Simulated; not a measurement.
# Ge4Pt4I4, a composed functional: a self-consistent calculation at fixed positions

Program: an electronic-structure code (development build), plane waves with its own PAW datasets. The cell is a known structure type with other elements put in, at an estimated volume. It was generated, and needn't be a real material.

## Input

Lengths are in Å, energies in eV and positions fractional. Keys for the starting density, mixing and convergence are left out.

```yaml
crystal:
  lattice:
    - [6.64043, 0.0, 0.0]
    - [0.0, 6.703356, 0.0]
    - [0.0, 0.0, 6.615038]
  atoms:
    - { symbol: Ge, position: [0.3833, 0.1364, 0.6168] }
    - { symbol: Ge, position: [0.6167, 0.8636, 0.1168] }
    - { symbol: Ge, position: [0.1167, 0.1364, 0.1168] }
    - { symbol: Ge, position: [0.8833, 0.8636, 0.6168] }
    - { symbol: Pt, position: [0.0086, 0.742, 0.0] }
    - { symbol: Pt, position: [0.9914, 0.258, 0.5] }
    - { symbol: Pt, position: [0.4914, 0.742, 0.5] }
    - { symbol: Pt, position: [0.5086, 0.258, 0.0] }
    - { symbol: I, position: [0.6198, 0.3759, 0.382] }
    - { symbol: I, position: [0.3802, 0.6241, 0.882] }
    - { symbol: I, position: [0.8802, 0.3759, 0.882] }
    - { symbol: I, position: [0.1198, 0.6241, 0.382] }
kpoints:
  mp_grid: { grid: [3, 3, 3], shift: [0.5, 0.0, 0.5] }
magnetization:
  spin_polarized: false
scf:
  occupations: { method: fermi_dirac }
  lower_state_search: "off"
hamiltonian:
  pseudopotentials: { kind: paw }
  xc: { exchange: r2scan, correlation: pbesol }
basis:
  ecutwfc: 500
```

## Result

- Free energy: -97583.6120 eV per cell, -8131.9677 eV per atom (its zero depends on the PAW datasets)
- Energy extrapolated to zero smearing: -97583.5354 eV per cell
- Valence electrons: 196
- k-points at the start of the run: 8
- Spin: not polarised

Electrons near each atom are the smooth valence density's integral over a sphere (radii in Å: Ge 1.40, Pt 1.40, I 1.40). The spheres may overlap, only waves up to 11 Å⁻¹ are summed, and the values aren't ionic charges.

| Atom | Electrons |
|---|---|
| Ge 1 | 12.64 |
| Ge 2 | 12.64 |
| Ge 3 | 12.64 |
| Ge 4 | 12.64 |
| Pt 5 | 16.92 |
| Pt 6 | 16.92 |
| Pt 7 | 16.92 |
| Pt 8 | 16.92 |
| I 9 | 15.18 |
| I 10 | 15.18 |
| I 11 | 15.18 |
| I 12 | 15.18 |

Long-wave Fourier components of the smooth valence density, as its integral over the cell times exp(-iG·r), in electrons:

| h k l | d, Å | Re | Im |
|---|---|---|---|
| 0 1 0 | 6.703 | -12.4 | 0.00 |
| 1 1 0 | 4.718 | 5.05 | 0.00 |
| 1 -1 0 | 4.718 | -5.05 | 0.00 |
| 1 1 1 | 3.841 | 0.29 | 16.2 |
| 1 1 -1 | 3.841 | -0.29 | 16.2 |
| 1 -1 1 | 3.841 | -0.29 | -16.2 |
| 1 -1 -1 | 3.841 | 0.29 | -16.2 |
| 0 2 0 | 3.352 | -52.9 | 0.00 |
| 2 0 0 | 3.320 | 54.3 | 0.00 |
| 0 0 2 | 3.308 | 55.4 | 3.18 |
| 1 2 0 | 2.992 | -53.1 | 0.00 |
| 1 -2 0 | 2.992 | 53.1 | 0.00 |
| 2 1 0 | 2.975 | -1.23 | 0.00 |
| 2 -1 0 | 2.975 | -1.23 | 0.00 |

This state isn't known to be the ground state.
